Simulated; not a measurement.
# Si4Al6Dy4, PBE: a self-consistent calculation at fixed positions

Program: an electronic-structure code (development build), plane waves with its own PAW datasets. The cell is strained, with displaced atoms. It was generated, and needn't be a real material.

## Input

Lengths are in Å, energies in eV and positions fractional. Keys for the starting density, mixing and convergence are left out.

```yaml
crystal:
  lattice:
    - [5.106999, 6.155746, -0.026709]
    - [5.194134, -2.124997, -0.041757]
    - [1.325386, -0.025604, -6.556357]
  atoms:
    - { symbol: Si, position: [0.042484, 0.16576, 0.3425] }
    - { symbol: Si, position: [0.541344, 0.661874, 0.364326] }
    - { symbol: Si, position: [0.459574, 0.361091, 0.65006] }
    - { symbol: Si, position: [0.962104, 0.85725, 0.634687] }
    - { symbol: Al, position: [0.14749, 0.471606, 0.878337] }
    - { symbol: Al, position: [0.657165, 0.949104, 0.856556] }
    - { symbol: Al, position: [0.341269, 0.054398, 0.131709] }
    - { symbol: Al, position: [0.84641, 0.548683, 0.149212] }
    - { symbol: Dy, position: [0.324446, 0.917608, 0.662999] }
    - { symbol: Dy, position: [0.807793, 0.458881, 0.690188] }
    - { symbol: Dy, position: [0.191263, 0.574866, 0.325974] }
    - { symbol: Dy, position: [0.685997, 0.067512, 0.309774] }
    - { symbol: Al, position: [0.994185, 0.008433, 0.007662] }
    - { symbol: Al, position: [0.520296, 0.516934, 0.985358] }
kpoints:
  mp_grid: { grid: [3, 4, 3], shift: [0.0, 0.0, 0.5] }
magnetization:
  spin_polarized: false
scf:
  occupations: { method: fermi_dirac }
  lower_state_search: "off"
hamiltonian:
  pseudopotentials: { kind: paw }
  xc: pbe
basis:
  ecutwfc: 420
```

## Result

- Free energy: -48181.8883 eV per cell, -3441.5635 eV per atom (its zero depends on the PAW datasets)
- Energy extrapolated to zero smearing: -48180.3591 eV per cell
- Valence electrons: 114
- k-points at the start of the run: 19
- Spin: not polarised

Electrons near each atom are the smooth valence density's integral over a sphere (radii in Å: Si 1.40, Al 1.40, Dy 1.40). The spheres may overlap, only waves up to 11 Å⁻¹ are summed, and the values aren't ionic charges.

| Atom | Electrons |
|---|---|
| Si 1 | 3.43 |
| Si 2 | 3.45 |
| Si 3 | 3.39 |
| Si 4 | 3.38 |
| Al 5 | 2.02 |
| Al 6 | 2.05 |
| Al 7 | 2.03 |
| Al 8 | 2.11 |
| Dy 9 | 17.97 |
| Dy 10 | 17.99 |
| Dy 11 | 17.96 |
| Dy 12 | 17.97 |
| Al 13 | 1.99 |
| Al 14 | 2.04 |

Long-wave Fourier components of the smooth valence density, as its integral over the cell times exp(-iG·r), in electrons:

| h k l | d, Å | Re | Im |
|---|---|---|---|
| 1 0 0 | 7.610 | -2.12 | 0.92 |
| 0 0 1 | 6.546 | -28.1 | -0.75 |
| 0 1 0 | 5.283 | -1.52 | 5.07 |
| 1 0 1 | 5.155 | 0.13 | 2.57 |
| 1 1 0 | 5.061 | 2.81 | -0.58 |
| 1 0 -1 | 4.791 | 2.96 | 4.30 |
| 0 1 1 | 4.484 | -3.30 | -7.38 |
| 1 1 1 | 4.473 | 44.7 | -1.06 |
| 1 -1 0 | 3.859 | -36.1 | 0.08 |
| 0 1 -1 | 3.818 | 2.39 | -0.19 |
| 2 0 0 | 3.805 | -33.6 | 0.77 |
| 1 1 -1 | 3.657 | -46.9 | 2.59 |
| 2 1 0 | 3.609 | 0.19 | -1.80 |
| 1 -1 -1 | 3.449 | -19.3 | -1.06 |

This state isn't known to be the ground state.
